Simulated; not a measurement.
# PbBrSr3, PBE: a self-consistent calculation at fixed positions

Program: an electronic-structure code (development build), plane waves with its own PAW datasets. The cell is a known structure type with other elements put in, at an estimated volume. It was generated, and needn't be a real material.

## Input

Lengths are in Å, energies in eV and positions fractional. Keys for the starting density, mixing and convergence are left out.

```yaml
crystal:
  lattice:
    - [5.522539, 0.0, 0.0]
    - [0.0, 5.522539, 0.0]
    - [0.0, 0.0, 5.522539]
  atoms:
    - { symbol: Pb, position: [0.0, 0.0, 0.0] }
    - { symbol: Br, position: [0.5, 0.5, 0.5] }
    - { symbol: Sr, position: [0.0, 0.5, 0.5] }
    - { symbol: Sr, position: [0.5, 0.0, 0.5] }
    - { symbol: Sr, position: [0.5, 0.5, 0.0] }
kpoints:
  mp_grid: { grid: [3, 3, 3], shift: [0.5, 0.5, 0.5] }
magnetization:
  spin_polarized: false
scf:
  occupations: { method: cold, width: 0.0137 }
  lower_state_search: "off"
hamiltonian:
  pseudopotentials: { kind: paw }
  xc: pbe
basis:
  ecutwfc: 420
```

## Result

- Free energy: -25324.5805 eV per cell, -5064.9161 eV per atom (its zero depends on the PAW datasets)
- Energy extrapolated to zero smearing: -25324.5803 eV per cell
- Valence electrons: 51
- k-points at the start of the run: 4
- Spin: not polarised

Electrons near each atom are the smooth valence density's integral over a sphere (radii in Å: Pb 1.40, Br 1.40, Sr 1.40). The spheres may overlap, only waves up to 11 Å⁻¹ are summed, and the values aren't ionic charges.

| Atom | Electrons |
|---|---|
| Pb 1 | 11.99 |
| Br 2 | 6.44 |
| Sr 3 | 8.14 |
| Sr 4 | 8.14 |
| Sr 5 | 8.14 |

Long-wave Fourier components of the smooth valence density, as its integral over the cell times exp(-iG·r), in electrons:

| h k l | d, Å | Re | Im |
|---|---|---|---|
| 0 0 1 | 5.522 | -1.28 | 0.00 |
| 0 1 0 | 5.522 | -1.28 | 0.00 |
| 1 0 0 | 5.522 | -1.28 | 0.00 |
| 0 1 1 | 3.905 | 7.58 | 0.00 |
| 0 1 -1 | 3.905 | 7.58 | 0.00 |
| 1 0 1 | 3.905 | 7.58 | 0.00 |
| 1 0 -1 | 3.905 | 7.58 | 0.00 |
| 1 1 0 | 3.905 | 7.58 | 0.00 |
| 1 -1 0 | 3.905 | 7.58 | 0.00 |
| 1 1 1 | 3.188 | 19.5 | 0.00 |
| 1 1 -1 | 3.188 | 19.5 | 0.00 |
| 1 -1 1 | 3.188 | 19.5 | 0.00 |
| 1 -1 -1 | 3.188 | 19.5 | 0.00 |
| 0 0 2 | 2.761 | 21.7 | 0.00 |

This state isn't known to be the ground state.
